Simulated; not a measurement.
# Cl4Se4Hg6, r2SCAN: a self-consistent calculation at fixed positions

Program: an electronic-structure code (development build), plane waves with its own PAW datasets. The cell is disordered. It was generated, and needn't be a real material.

## Input

Lengths are in Å, energies in eV and positions fractional. Keys for the starting density, mixing and convergence are left out.

```yaml
crystal:
  lattice:
    - [6.267977, -1.225577, -0.578386]
    - [0.264718, 9.081342, 0.164488]
    - [0.623379, -0.080883, 7.111398]
  atoms:
    - { symbol: Cl, position: [0.09778, 0.099912, 0.2588] }
    - { symbol: Cl, position: [0.425749, 0.995935, 0.440818] }
    - { symbol: Cl, position: [0.902955, 0.001071, 0.924707] }
    - { symbol: Cl, position: [0.731583, 0.174162, 0.657978] }
    - { symbol: Se, position: [0.299027, 0.44946, 0.074866] }
    - { symbol: Se, position: [0.705611, 0.811372, 0.619035] }
    - { symbol: Se, position: [0.296477, 0.885949, 0.822089] }
    - { symbol: Se, position: [0.519273, 0.771098, 0.16971] }
    - { symbol: Hg, position: [0.675343, 0.483526, 0.779068] }
    - { symbol: Hg, position: [0.973312, 0.683521, 0.092096] }
    - { symbol: Hg, position: [0.262093, 0.589262, 0.540703] }
    - { symbol: Hg, position: [0.881018, 0.368369, 0.321661] }
    - { symbol: Hg, position: [0.534594, 0.164988, 0.050693] }
    - { symbol: Hg, position: [0.236194, 0.235586, 0.687215] }
kpoints:
  mp_grid: { grid: [3, 2, 3], shift: [0.5, 0.5, 0.0] }
magnetization:
  spin_polarized: false
scf:
  occupations: { method: fermi_dirac, width: 0.0409 }
  lower_state_search: "off"
hamiltonian:
  pseudopotentials: { kind: paw }
  xc: r2scan
basis:
  ecutwfc: 500
```

## Result

- Free energy: -109208.8422 eV per cell, -7800.6316 eV per atom (its zero depends on the PAW datasets)
- Energy extrapolated to zero smearing: -109208.8146 eV per cell
- Valence electrons: 212
- k-points at the start of the run: 9
- Spin: not polarised

Electrons near each atom are the smooth valence density's integral over a sphere (radii in Å: Cl 1.28, Se 1.40, Hg 1.40). The spheres may overlap, only waves up to 11 Å⁻¹ are summed, and the values aren't ionic charges.

| Atom | Electrons |
|---|---|
| Cl 1 | 6.07 |
| Cl 2 | 6.05 |
| Cl 3 | 6.05 |
| Cl 4 | 6.11 |
| Se 5 | 14.62 |
| Se 6 | 14.51 |
| Se 7 | 14.54 |
| Se 8 | 14.53 |
| Hg 9 | 18.39 |
| Hg 10 | 18.38 |
| Hg 11 | 18.41 |
| Hg 12 | 18.41 |
| Hg 13 | 18.36 |
| Hg 14 | 18.39 |

Long-wave Fourier components of the smooth valence density, as its integral over the cell times exp(-iG·r), in electrons:

| h k l | d, Å | Re | Im |
|---|---|---|---|
| 0 1 0 | 8.963 | -17.8 | 1.31 |
| 0 0 1 | 7.139 | 15.2 | 10.5 |
| 1 0 0 | 6.326 | -17.6 | -9.47 |
| 1 -1 0 | 5.621 | -10.6 | 0.95 |
| 0 1 1 | 5.609 | 7.49 | 10.3 |
| 0 1 -1 | 5.560 | 3.84 | -5.89 |
| 1 1 0 | 4.810 | -16.9 | -2.56 |
| 1 0 -1 | 4.736 | -14.2 | 16.3 |
| 1 0 1 | 4.733 | -2.22 | -12.5 |
| 0 2 0 | 4.481 | -13.6 | 0.65 |
| 1 -1 -1 | 4.430 | -13.4 | -56.2 |
| 1 -1 1 | 4.403 | 13.7 | -3.93 |
| 1 1 1 | 3.997 | 7.17 | 26.8 |
| 1 1 -1 | 3.981 | -3.40 | 13.7 |

This state isn't known to be the ground state.
